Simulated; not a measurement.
# PtF6Zn, PBE with spin-orbit coupling: a self-consistent calculation at fixed positions

Program: an electronic-structure code (development build), plane waves with its own PAW datasets. The cell is strained, with displaced atoms. It was generated, and needn't be a real material.

## Input

Lengths are in Å, energies in eV and positions fractional. Keys for the starting density, mixing and convergence are left out.

```yaml
crystal:
  lattice:
    - [2.548677, 4.366214, -0.005077]
    - [-2.420372, 4.292137, 0.010765]
    - [-0.057422, -2.883079, 4.587439]
  atoms:
    - { symbol: Pt, position: [0.00764, 0.995909, 0.006687] }
    - { symbol: F, position: [0.228114, 0.644472, 0.741326] }
    - { symbol: F, position: [0.869113, 0.235493, 0.744365] }
    - { symbol: F, position: [0.629989, 0.876393, 0.740835] }
    - { symbol: F, position: [0.773788, 0.356584, 0.264671] }
    - { symbol: F, position: [0.135533, 0.756072, 0.253473] }
    - { symbol: F, position: [0.360523, 0.125432, 0.257065] }
    - { symbol: Zn, position: [0.502098, 0.493522, 0.50386] }
kpoints:
  mp_grid: { grid: [4, 5, 4], shift: [0.0, 0.0, 0.0] }
magnetization:
  noncollinear: true
  spin_orbit: true
scf:
  occupations: { method: fermi_dirac }
hamiltonian:
  pseudopotentials: { kind: paw_fr }
  xc: pbe
basis:
  ecutwfc: 420
```

## Result

- Free energy: -20723.4989 eV per cell, -2590.4374 eV per atom (its zero depends on the PAW datasets)
- Energy extrapolated to zero smearing: -20723.4989 eV per cell
- Valence electrons: 72
- k-points at the start of the run: 42
- Spin: spinor wavefunctions, with every site's spin moment under 0.01 μB

Electrons near each atom are the smooth valence density's integral over a sphere (radii in Å: Pt 1.40, F 0.96, Zn 1.40). The spheres may overlap, only waves up to 11 Å⁻¹ are summed, and the values aren't ionic charges.

| Atom | Electrons |
|---|---|
| Pt 1 | 17.90 |
| F 2 | 6.78 |
| F 3 | 6.78 |
| F 4 | 6.73 |
| F 5 | 6.76 |
| F 6 | 6.80 |
| F 7 | 6.78 |
| Zn 8 | 12.02 |

Long-wave Fourier components of the smooth valence density, as the integral over the cell of the density times exp(-iG·r), in electrons:

| h k l | d, Å | Re | Im |
|---|---|---|---|
| 0 0 1 | 4.589 | 2.06 | -0.31 |
| 1 0 0 | 4.155 | 5.48 | -0.86 |
| 1 1 -1 | 4.127 | 5.41 | -0.16 |
| 0 1 0 | 4.072 | 5.47 | -0.06 |
| 1 0 -1 | 3.694 | 27.4 | -0.09 |
| 1 1 0 | 3.666 | 27.0 | -0.28 |
| 0 1 -1 | 3.609 | 27.0 | 1.22 |
| 1 0 1 | 2.696 | 12.3 | -1.62 |
| 1 1 -2 | 2.692 | 11.8 | 1.09 |
| 0 1 1 | 2.684 | 12.4 | 0.47 |
| 2 1 -1 | 2.528 | 3.62 | -0.37 |
| 1 -1 0 | 2.484 | 1.67 | -0.73 |
| 1 2 -1 | 2.463 | 4.02 | 0.78 |
| 1 0 -2 | 2.334 | -0.27 | 0.32 |

This state isn't known to be the ground state.
